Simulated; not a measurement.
# MnLiO2, revPBE0: a self-consistent calculation at fixed positions

Program: an electronic-structure code (development build), plane waves with its own PAW datasets. The cell is a known structure type with other elements put in, at an estimated volume. It was generated, and needn't be a real material.

## Input

Lengths are in Å, energies in eV and positions fractional. Keys for the starting density, mixing and convergence are left out.

```yaml
crystal:
  lattice:
    - [3.026505, 0.0, 0.0]
    - [-1.513252, 2.621033, 0.0]
    - [-1.513252, 0.873678, 4.776937]
  atoms:
    - { symbol: Mn, position: [0.0, 0.0, 0.0], spin: 4.5 }
    - { symbol: Li, position: [0.5, 0.5, 0.5] }
    - { symbol: O, position: [0.25, 0.75, 0.75] }
    - { symbol: O, position: [0.75, 0.25, 0.25] }
kpoints:
  mp_grid: { grid: [7, 7, 4], shift: [0, 0, 0] }
magnetization:
  spin_polarized: true
scf:
  occupations: { method: gaussian, width: 0.1565 }
hamiltonian:
  pseudopotentials: { kind: paw }
  xc: revpbe0
basis:
  ecutwfc: 420
```

## Result

- Free energy: -5244.7042 eV per cell, -1311.1761 eV per atom (its zero depends on the PAW datasets)
- Energy extrapolated to zero smearing: -5244.7042 eV per cell
- Valence electrons: 30
- k-points at the start of the run: 60
- Spin: collinear
- Total spin moment of the cell: about 4.0 μB

Electrons near each atom are the smooth valence density's integral over a sphere (radii in Å: Mn 1.40, Li 1.40, O 0.95). The spheres may overlap, only waves up to 11 Å⁻¹ are summed, and the values aren't ionic charges. The spin moments are the program's own, from other spheres that don't overlap.

| Atom | Electrons | Spin moment, μB |
|---|---|---|
| Mn 1 | 14.38 | 3.59 |
| Li 2 | 3.34 | 0.00 |
| O 3 | 5.70 | 0.02 |
| O 4 | 5.70 | 0.02 |

Long-wave Fourier components of the smooth valence density, as its integral over the cell times exp(-iG·r), in electrons:

| h k l | d, Å | Re | Im |
|---|---|---|---|
| 0 0 1 | 4.777 | 10.1 | 0.00 |
| 0 1 0 | 2.578 | 7.53 | 0.00 |
| 1 0 0 | 2.578 | 7.53 | 0.00 |
| 1 -1 -1 | 2.578 | 7.55 | 0.00 |
| 0 1 1 | 2.462 | 2.90 | 0.00 |
| 1 0 -1 | 2.462 | 2.90 | 0.00 |
| 1 -1 0 | 2.462 | 2.89 | 0.00 |
| 0 0 2 | 2.389 | 2.95 | 0.00 |
| 0 1 -1 | 2.115 | 15.9 | 0.00 |
| 1 0 1 | 2.115 | 15.9 | 0.00 |
| 1 -1 -2 | 2.115 | 16.1 | 0.00 |
| 0 1 2 | 1.934 | 5.79 | 0.00 |
| 1 0 -2 | 1.934 | 5.79 | 0.00 |
| 1 -1 1 | 1.934 | 5.74 | 0.00 |

This state isn't known to be the ground state.
